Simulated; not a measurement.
# C2B4K4, a composed functional: a self-consistent calculation at fixed positions

Program: an electronic-structure code (development build), plane waves with its own PAW datasets. The cell is a known structure type with other elements put in, then strained and with its atoms displaced. It was generated, and needn't be a real material.

## Input

Lengths are in Å, energies in eV and positions fractional. Keys for the starting density, mixing and convergence are left out.

```yaml
crystal:
  lattice:
    - [5.228024, -0.013987, -0.057749]
    - [-0.013987, 4.974074, -0.047806]
    - [-0.099142, -0.082072, 9.087109]
  atoms:
    - { symbol: C, position: [0.007465, 0.48465, 0.217132] }
    - { symbol: C, position: [0.500659, 0.997846, 0.77068] }
    - { symbol: B, position: [0.248767, 0.511536, 0.038579] }
    - { symbol: B, position: [0.493735, 0.754552, 0.946109] }
    - { symbol: B, position: [0.745412, 0.50664, 0.057998] }
    - { symbol: B, position: [0.492572, 0.254441, 0.953432] }
    - { symbol: K, position: [0.022889, 0.989863, 0.499598] }
    - { symbol: K, position: [0.504303, 0.490275, 0.507083] }
    - { symbol: K, position: [0.499164, 0.979228, 0.207648] }
    - { symbol: K, position: [0.98938, 0.4988, 0.804488] }
kpoints:
  mp_grid: { grid: [4, 4, 2], shift: [0.5, 0.0, 0.0] }
magnetization:
  spin_polarized: false
scf:
  occupations: { method: fermi_dirac }
  lower_state_search: "off"
hamiltonian:
  pseudopotentials: { kind: paw }
  xc:
    exchange: { pbe: { weight: 1.0, kappa: 1.075, mu: 0.2541 } }
    correlation: lyp
basis:
  ecutwfc: 420
```

## Result

- Free energy: -7326.0559 eV per cell, -732.6056 eV per atom (its zero depends on the PAW datasets)
- Energy extrapolated to zero smearing: -7325.9886 eV per cell
- Valence electrons: 56
- k-points at the start of the run: 16
- Spin: not polarised

Electrons near each atom are the smooth valence density's integral over a sphere (radii in Å: C 1.06, B 1.15, K 1.40). The spheres may overlap, only waves up to 11 Å⁻¹ are summed, and the values aren't ionic charges.

| Atom | Electrons |
|---|---|
| C 1 | 3.25 |
| C 2 | 3.24 |
| B 3 | 2.47 |
| B 4 | 2.45 |
| B 5 | 2.43 |
| B 6 | 2.44 |
| K 7 | 7.84 |
| K 8 | 7.83 |
| K 9 | 7.92 |
| K 10 | 7.93 |

Long-wave Fourier components of the smooth valence density, as its integral over the cell times exp(-iG·r), in electrons:

| h k l | d, Å | Re | Im |
|---|---|---|---|
| 0 0 1 | 9.084 | 0.54 | 0.29 |
| 1 0 0 | 5.227 | -4.72 | -0.74 |
| 0 1 0 | 4.973 | -4.42 | 0.84 |
| 1 0 -1 | 4.574 | -2.97 | -3.91 |
| 0 0 2 | 4.542 | 2.88 | -0.15 |
| 1 0 1 | 4.488 | -3.59 | 5.11 |
| 0 1 -1 | 4.397 | -5.16 | 5.44 |
| 0 1 1 | 4.328 | -4.08 | -4.77 |
| 1 -1 0 | 3.614 | -5.72 | -0.84 |
| 1 1 0 | 3.593 | -5.50 | -1.63 |
| 1 0 -2 | 3.466 | -2.22 | -4.79 |
| 1 0 2 | 3.392 | -1.87 | 2.45 |
| 0 1 -2 | 3.386 | -3.35 | 2.32 |
| 1 1 -1 | 3.374 | -14.4 | -0.32 |

This state isn't known to be the ground state.
